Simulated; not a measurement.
# Ir4Se8, a composed functional: a self-consistent calculation at fixed positions

Program: an electronic-structure code (development build), plane waves with its own PAW datasets. The cell is a known structure type with other elements put in, at an estimated volume. It was generated, and needn't be a real material.

## Input

Lengths are in Å, energies in eV and positions fractional. Keys for the starting density, mixing and convergence are left out.

```yaml
crystal:
  lattice:
    - [6.02878968, 0.0, 0.0]
    - [0.0, 6.02878968, 0.0]
    - [0.0, 0.0, 6.02878968]
  atoms:
    - { symbol: Ir, position: [0.0, 0.0, 0.0] }
    - { symbol: Ir, position: [0.5, 0.0, 0.5] }
    - { symbol: Ir, position: [0.5, 0.5, 0.0] }
    - { symbol: Ir, position: [0.0, 0.5, 0.5] }
    - { symbol: Se, position: [0.37306, 0.37306, 0.37306] }
    - { symbol: Se, position: [0.12694, 0.62694, 0.87306] }
    - { symbol: Se, position: [0.87306, 0.12694, 0.62694] }
    - { symbol: Se, position: [0.62694, 0.87306, 0.12694] }
    - { symbol: Se, position: [0.62694, 0.62694, 0.62694] }
    - { symbol: Se, position: [0.87306, 0.37306, 0.12694] }
    - { symbol: Se, position: [0.12694, 0.87306, 0.37306] }
    - { symbol: Se, position: [0.37306, 0.12694, 0.87306] }
kpoints:
  mp_grid: { grid: [3, 3, 3], shift: [0.0, 0.0, 0.0] }
magnetization:
  spin_polarized: false
scf:
  occupations: { method: fermi_dirac }
  lower_state_search: "off"
hamiltonian:
  pseudopotentials: { kind: paw }
  xc: { exchange: { slater: 0.5, rpw86: 0.5 }, correlation: pbe }
basis:
  ecutwfc: 420
```

## Result

- Free energy: -90565.9449 eV per cell, -7547.1621 eV per atom (its zero depends on the PAW datasets)
- Energy extrapolated to zero smearing: -90565.8280 eV per cell
- Valence electrons: 196
- k-points at the start of the run: 4
- Spin: not polarised

Electrons near each atom are the smooth valence density's integral over a sphere (radii in Å: Ir 1.40, Se 1.40). The spheres may overlap, only waves up to 11 Å⁻¹ are summed, and the values aren't ionic charges.

| Atom | Electrons |
|---|---|
| Ir 1 | 16.15 |
| Ir 2 | 16.15 |
| Ir 3 | 16.15 |
| Ir 4 | 16.15 |
| Se 5 | 15.20 |
| Se 6 | 15.20 |
| Se 7 | 15.20 |
| Se 8 | 15.20 |
| Se 9 | 15.20 |
| Se 10 | 15.20 |
| Se 11 | 15.20 |
| Se 12 | 15.20 |

Long-wave Fourier components of the smooth valence density, as its integral over the cell times exp(-iG·r), in electrons:

| h k l | d, Å | Re | Im |
|---|---|---|---|
| 1 1 1 | 3.481 | 13.0 | 0.00 |
| 1 1 -1 | 3.481 | 13.0 | 0.00 |
| 1 -1 1 | 3.481 | 13.0 | 0.00 |
| 1 -1 -1 | 3.481 | 13.0 | 0.00 |
| 0 0 2 | 3.014 | 37.8 | 0.00 |
| 0 2 0 | 3.014 | 37.8 | 0.00 |
| 2 0 0 | 3.014 | 37.8 | 0.00 |
| 0 2 1 | 2.696 | 57.5 | 0.00 |
| 0 2 -1 | 2.696 | -57.5 | 0.00 |
| 1 0 2 | 2.696 | 57.5 | 0.00 |
| 1 0 -2 | 2.696 | -57.5 | 0.00 |
| 2 1 0 | 2.696 | 57.5 | 0.00 |
| 2 -1 0 | 2.696 | -57.5 | 0.00 |
| 1 1 2 | 2.461 | -37.5 | 0.00 |

This state isn't known to be the ground state.
